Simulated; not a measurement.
# Nd2Cl2O4H4, PBE: a self-consistent calculation at fixed positions

Program: an electronic-structure code (development build), plane waves with its own PAW datasets. The cell is a known structure type with other elements put in, at an estimated volume. It was generated, and needn't be a real material.

## Input

Lengths are in Å, energies in eV and positions fractional. Keys for the starting density, mixing and convergence are left out.

```yaml
crystal:
  lattice:
    - [6.253501, 0.0, 0.0]
    - [0.0, 3.815358, 0.0]
    - [-2.512282, 0.0, 6.346282]
  atoms:
    - { symbol: Nd, position: [0.30409, 0.25, 0.12763] }
    - { symbol: Nd, position: [0.69591, 0.75, 0.87237] }
    - { symbol: Cl, position: [0.2457, 0.75, 0.4375] }
    - { symbol: Cl, position: [0.7543, 0.25, 0.5625] }
    - { symbol: O, position: [0.0993, 0.75, 0.9175] }
    - { symbol: O, position: [0.9007, 0.25, 0.0825] }
    - { symbol: H, position: [0.1155, 0.75, 0.7776] }
    - { symbol: H, position: [0.8845, 0.25, 0.2224] }
    - { symbol: O, position: [0.5663, 0.75, 0.1619] }
    - { symbol: O, position: [0.4337, 0.25, 0.8381] }
    - { symbol: H, position: [0.6971, 0.75, 0.3004] }
    - { symbol: H, position: [0.3029, 0.25, 0.6996] }
kpoints:
  mp_grid: { grid: [3, 5, 3], shift: [0.0, 0.0, 0.0] }
magnetization:
  spin_polarized: false
scf:
  occupations: { method: fermi_dirac }
  lower_state_search: "off"
hamiltonian:
  pseudopotentials: { kind: paw }
  xc: pbe
basis:
  ecutwfc: 420
```

## Result

- Free energy: -19165.0228 eV per cell, -1597.0852 eV per atom (its zero depends on the PAW datasets)
- Energy extrapolated to zero smearing: -19164.3992 eV per cell
- Valence electrons: 70
- k-points at the start of the run: 15
- Spin: not polarised

Electrons near each atom are the smooth valence density's integral over a sphere (radii in Å: Nd 1.40, Cl 1.28, O 0.95, H 0.66). The spheres may overlap, only waves up to 11 Å⁻¹ are summed, and the values aren't ionic charges.

| Atom | Electrons |
|---|---|
| Nd 1 | 11.47 |
| Nd 2 | 11.47 |
| Cl 3 | 6.24 |
| Cl 4 | 6.24 |
| O 5 | 5.84 |
| O 6 | 5.84 |
| H 7 | 0.98 |
| H 8 | 0.98 |
| O 9 | 5.84 |
| O 10 | 5.84 |
| H 11 | 0.98 |
| H 12 | 0.98 |

Long-wave Fourier components of the smooth valence density, as its integral over the cell times exp(-iG·r), in electrons:

| h k l | d, Å | Re | Im |
|---|---|---|---|
| 0 0 1 | 6.346 | 20.3 | 0.00 |
| 1 0 0 | 5.814 | -7.49 | 0.00 |
| 1 0 -1 | 5.387 | 6.96 | 0.00 |
| 1 0 1 | 3.667 | -7.68 | 0.00 |
| 1 0 -2 | 3.352 | 7.96 | 0.00 |
| 0 1 1 | 3.270 | -3.98 | 0.00 |
| 0 1 -1 | 3.270 | 3.98 | 0.00 |
| 1 1 0 | 3.190 | -4.19 | 0.00 |
| 1 -1 0 | 3.190 | 4.19 | 0.00 |
| 0 0 2 | 3.173 | 3.71 | 0.00 |
| 1 1 -1 | 3.114 | -3.97 | 0.00 |
| 1 -1 -1 | 3.114 | 3.97 | 0.00 |
| 2 0 -1 | 3.112 | 0.61 | 0.00 |
| 2 0 0 | 2.907 | -8.34 | 0.00 |

This state isn't known to be the ground state.
